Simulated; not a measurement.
# SiO2, r2SCAN: a self-consistent calculation at fixed positions

Program: an electronic-structure code (development build), plane waves with its own PAW datasets. The system is an isolated atom, molecule or cluster in a periodic box.

## Input

Lengths are in Å, energies in eV and positions fractional. Keys for the starting density, mixing and convergence are left out.

```yaml
crystal:
  lattice:
    - [12.642526, 0.0, 0.0]
    - [0.0, 14.459386, 0.0]
    - [0.0, 0.0, 11.811401]
  atoms:
    - { symbol: Si, position: [0.494001206, 0.504347288, 0.499813544] }
    - { symbol: O, position: [0.538225099, 0.596248319, 0.505731688] }
    - { symbol: O, position: [0.461774901, 0.403751681, 0.494268312] }
kpoints:
  mp_grid: { grid: [1, 1, 1], shift: [0.0, 0.0, 0.0] }
magnetization:
  spin_polarized: false
scf:
  occupations: { method: fermi_dirac }
  lower_state_search: "off"
hamiltonian:
  pseudopotentials: { kind: paw }
  xc: r2scan
basis:
  ecutwfc: 500
```

## Result

- Free energy: -1773.4440 eV per cell, -591.1480 eV per atom (its zero depends on the PAW datasets)
- Energy extrapolated to zero smearing: -1773.4440 eV per cell
- Valence electrons: 16
- k-points at the start of the run: 1
- Spin: not polarised

Electrons near each atom are the smooth valence density's integral over a sphere (radii in Å: Si 1.40, O 0.95). The spheres may overlap, only waves up to 11 Å⁻¹ are summed, and the values aren't ionic charges.

| Atom | Electrons |
|---|---|
| Si 1 | 6.25 |
| O 2 | 5.80 |
| O 3 | 5.72 |

Long-wave Fourier components of the smooth valence density, as its integral over the cell times exp(-iG·r), in electrons:

| h k l | d, Å | Re | Im |
|---|---|---|---|
| 0 1 0 | 14.459 | -13.4 | 0.07 |
| 1 0 0 | 12.643 | -15.2 | -0.10 |
| 0 0 1 | 11.811 | -15.5 | 0.00 |
| 1 1 0 | 9.518 | 11.0 | 0.02 |
| 1 -1 0 | 9.518 | 14.4 | 0.17 |
| 0 1 1 | 9.147 | 12.6 | -0.07 |
| 0 1 -1 | 9.147 | 13.1 | -0.07 |
| 1 0 1 | 8.631 | 14.5 | 0.10 |
| 1 0 -1 | 8.631 | 14.8 | 0.09 |
| 1 1 1 | 7.411 | -10.2 | -0.02 |
| 1 1 -1 | 7.411 | -10.9 | -0.02 |
| 1 -1 1 | 7.411 | -14.0 | -0.16 |
| 1 -1 -1 | 7.411 | -13.7 | -0.16 |
| 0 2 0 | 7.230 | 6.71 | -0.12 |

This state isn't known to be the ground state.
